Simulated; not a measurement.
# DyGa3, PBE: a self-consistent calculation at fixed positions

Program: an electronic-structure code (development build), plane waves with its own PAW datasets. The cell is a known structure type with other elements put in, then strained and with its atoms displaced. It was generated, and needn't be a real material.

## Input

Lengths are in Å, energies in eV and positions fractional. Keys for the starting density, mixing and convergence are left out.

```yaml
crystal:
  lattice:
    - [4.330715, -0.029425, 0.004003]
    - [-0.029425, 4.277466, 0.001651]
    - [0.004003, 0.001651, 4.337659]
  atoms:
    - { symbol: Dy, position: [0.045415, 0.995905, 0.047397] }
    - { symbol: Ga, position: [0.982725, 0.453647, 0.441958] }
    - { symbol: Ga, position: [0.502559, 0.995496, 0.435938] }
    - { symbol: Ga, position: [0.509096, 0.464674, 0.920979] }
kpoints:
  mp_grid: { grid: [4, 4, 4], shift: [0.5, 0.0, 0.5] }
magnetization:
  spin_polarized: false
scf:
  occupations: { method: fermi_dirac }
  lower_state_search: "off"
hamiltonian:
  pseudopotentials: { kind: paw }
  xc: pbe
basis:
  ecutwfc: 420
```

## Result

- Free energy: -21951.9839 eV per cell, -5487.9960 eV per atom (its zero depends on the PAW datasets)
- Energy extrapolated to zero smearing: -21951.6252 eV per cell
- Valence electrons: 59
- k-points at the start of the run: 32
- Spin: not polarised

Electrons near each atom are the smooth valence density's integral over a sphere (radii in Å: Dy 1.40, Ga 1.40). The spheres may overlap, only waves up to 11 Å⁻¹ are summed, and the values aren't ionic charges.

| Atom | Electrons |
|---|---|
| Dy 1 | 18.12 |
| Ga 2 | 12.00 |
| Ga 3 | 12.01 |
| Ga 4 | 11.91 |

Long-wave Fourier components of the smooth valence density, as its integral over the cell times exp(-iG·r), in electrons:

| h k l | d, Å | Re | Im |
|---|---|---|---|
| 0 0 1 | 4.338 | 4.52 | -7.58 |
| 1 0 0 | 4.330 | 4.27 | -2.50 |
| 0 1 0 | 4.277 | 5.63 | -4.71 |
| 1 0 1 | 3.067 | 2.67 | -11.7 |
| 1 -1 0 | 3.064 | 2.83 | -4.37 |
| 1 0 -1 | 3.062 | 4.50 | 3.61 |
| 0 1 1 | 3.047 | 4.30 | -7.76 |
| 0 1 -1 | 3.044 | 3.90 | 9.23 |
| 1 1 0 | 3.022 | 3.73 | -5.46 |
| 1 -1 1 | 2.503 | 32.4 | -0.14 |
| 1 -1 -1 | 2.502 | 30.9 | -13.6 |
| 1 1 1 | 2.482 | 28.7 | 8.11 |
| 1 1 -1 | 2.478 | 33.9 | -5.00 |
| 0 0 2 | 2.169 | 22.4 | 11.1 |

This state isn't known to be the ground state.
